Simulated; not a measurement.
# NaSn2As2, PBE with spin-orbit coupling: a self-consistent calculation at fixed positions

Program: an electronic-structure code (development build), plane waves with its own PAW datasets. The cell is a known structure type with other elements put in, at an estimated volume, with no exact symmetry. It was generated, and needn't be a real material.

## Input

Lengths are in Å, energies in eV and positions fractional. Keys for the starting density, mixing and convergence are left out.

```yaml
crystal:
  lattice:
    - [4.00247368, 0.16848496, -0.08776692]
    - [-1.85532415, 3.4625144, 0.04243688]
    - [-2.15402289, 1.09417089, 8.96081842]
  atoms:
    - { symbol: Na, position: [0.960267, 0.965169, 0.969186] }
    - { symbol: Sn, position: [0.254901, 0.803199, 0.600577] }
    - { symbol: Sn, position: [0.841628, 0.273268, 0.376571] }
    - { symbol: As, position: [0.368447, 0.668724, 0.22199] }
    - { symbol: As, position: [0.623473, 0.388931, 0.773828] }
kpoints:
  mp_grid: { grid: [5, 5, 2], shift: [0.5, 0.0, 0.5] }
magnetization:
  noncollinear: true
  spin_orbit: true
scf:
  occupations: { method: fermi_dirac, width: 0.0347 }
hamiltonian:
  pseudopotentials: { kind: paw_fr }
  xc: pbe
basis:
  ecutwfc: 420
```

## Result

- Free energy: -23252.2270 eV per cell, -4650.4454 eV per atom (its zero depends on the PAW datasets)
- Energy extrapolated to zero smearing: -23252.2243 eV per cell
- Valence electrons: 67
- k-points at the start of the run: 25
- Spin: spinor wavefunctions, with every site's spin moment under 0.01 μB

Electrons near each atom are the smooth valence density's integral over a sphere (radii in Å: Na 1.40, Sn 1.40, As 1.40). The spheres may overlap, only waves up to 11 Å⁻¹ are summed, and the values aren't ionic charges.

| Atom | Electrons |
|---|---|
| Na 1 | 8.31 |
| Sn 2 | 12.23 |
| Sn 3 | 12.27 |
| As 4 | 14.02 |
| As 5 | 14.02 |

Long-wave Fourier components of the smooth valence density, as the integral over the cell of the density times exp(-iG·r), in electrons:

| h k l | d, Å | Re | Im |
|---|---|---|---|
| 0 0 1 | 8.911 | -6.72 | 0.31 |
| 0 0 2 | 4.455 | -12.9 | 2.75 |
| 1 0 0 | 3.555 | -3.90 | -0.13 |
| 1 0 -1 | 3.516 | 6.07 | 6.09 |
| 0 1 0 | 3.506 | -5.38 | 3.66 |
| 0 1 1 | 3.421 | 7.82 | 2.57 |
| 1 -1 -1 | 3.347 | -5.87 | -6.41 |
| 1 -1 0 | 3.227 | -11.5 | 0.71 |
| 0 1 -1 | 3.124 | -1.66 | 0.69 |
| 1 0 1 | 3.122 | -4.09 | 0.64 |
| 1 -1 -2 | 3.047 | 5.19 | -3.80 |
| 1 0 -2 | 3.045 | 39.5 | -7.99 |
| 0 0 3 | 2.970 | 4.20 | 4.99 |
| 0 1 2 | 2.953 | 38.1 | -0.39 |

This state isn't known to be the ground state.
